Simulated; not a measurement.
# B8Ir6Zr2, PBE: a self-consistent calculation at fixed positions

Program: an electronic-structure code (development build), plane waves with its own PAW datasets. The cell is a known structure type with other elements put in, at an estimated volume. It was generated, and needn't be a real material.

## Input

Lengths are in Å, energies in eV and positions fractional. Keys for the starting density, mixing and convergence are left out.

```yaml
crystal:
  lattice:
    - [7.457678, 0.0, 0.0]
    - [-3.728839, 6.45854, 0.0]
    - [0.0, 0.0, 3.388243]
  atoms:
    - { symbol: B, position: [0.406, 0.46, 0.25] }
    - { symbol: B, position: [0.946, 0.406, 0.75] }
    - { symbol: B, position: [0.54, 0.946, 0.25] }
    - { symbol: B, position: [0.594, 0.54, 0.75] }
    - { symbol: B, position: [0.054, 0.594, 0.25] }
    - { symbol: B, position: [0.46, 0.054, 0.75] }
    - { symbol: Ir, position: [0.0753, 0.3273, 0.25] }
    - { symbol: Ir, position: [0.748, 0.0753, 0.75] }
    - { symbol: Ir, position: [0.6727, 0.748, 0.25] }
    - { symbol: Ir, position: [0.9247, 0.6727, 0.75] }
    - { symbol: Ir, position: [0.252, 0.9247, 0.25] }
    - { symbol: Ir, position: [0.3273, 0.252, 0.75] }
    - { symbol: Zr, position: [0.6667, 0.3333, 0.25] }
    - { symbol: Zr, position: [0.3334, 0.6667, 0.75] }
    - { symbol: B, position: [0.0, 0.0, 0.0] }
    - { symbol: B, position: [0.0, 0.0, 0.5] }
kpoints:
  mp_grid: { grid: [3, 3, 5], shift: [0.0, 0.0, 0.0] }
magnetization:
  spin_polarized: false
scf:
  occupations: { method: methfessel_paxton, width: 0.0271 }
  lower_state_search: "off"
hamiltonian:
  pseudopotentials: { kind: paw }
  xc: pbe
basis:
  ecutwfc: 420
```

## Result

- Free energy: -81233.9766 eV per cell, -5077.1235 eV per atom (its zero depends on the PAW datasets)
- Energy extrapolated to zero smearing: -81233.9761 eV per cell
- Valence electrons: 150
- k-points at the start of the run: 15
- Spin: not polarised

Electrons near each atom are the smooth valence density's integral over a sphere (radii in Å: B 1.15, Ir 1.40, Zr 1.40). The spheres may overlap, only waves up to 11 Å⁻¹ are summed, and the values aren't ionic charges.

| Atom | Electrons |
|---|---|
| B 1 | 3.44 |
| B 2 | 3.44 |
| B 3 | 3.44 |
| B 4 | 3.44 |
| B 5 | 3.44 |
| B 6 | 3.44 |
| Ir 7 | 16.62 |
| Ir 8 | 16.62 |
| Ir 9 | 16.62 |
| Ir 10 | 16.62 |
| Ir 11 | 16.62 |
| Ir 12 | 16.62 |
| Zr 13 | 10.46 |
| Zr 14 | 10.46 |
| B 15 | 3.34 |
| B 16 | 3.34 |

Long-wave Fourier components of the smooth valence density, as its integral over the cell times exp(-iG·r), in electrons:

| h k l | d, Å | Re | Im |
|---|---|---|---|
| 0 1 0 | 6.458 | 2.91 | 0.00 |
| 1 0 0 | 6.458 | 2.91 | 0.00 |
| 1 -1 0 | 6.458 | 2.91 | 0.00 |
| 1 1 0 | 3.729 | -14.6 | 0.00 |
| 1 -2 0 | 3.729 | -14.6 | 0.00 |
| 2 -1 0 | 3.729 | -14.6 | -0.01 |
| 0 2 0 | 3.229 | -18.0 | 0.00 |
| 2 0 0 | 3.229 | -18.0 | 0.00 |
| 2 -2 0 | 3.229 | -18.0 | 0.00 |
| 0 1 1 | 3.000 | 2.94 | 0.00 |
| 0 1 -1 | 3.000 | -2.94 | 0.00 |
| 1 0 1 | 3.000 | -2.94 | 0.00 |
| 1 0 -1 | 3.000 | 2.94 | 0.00 |
| 1 -1 1 | 3.000 | 2.94 | 0.00 |

This state isn't known to be the ground state.
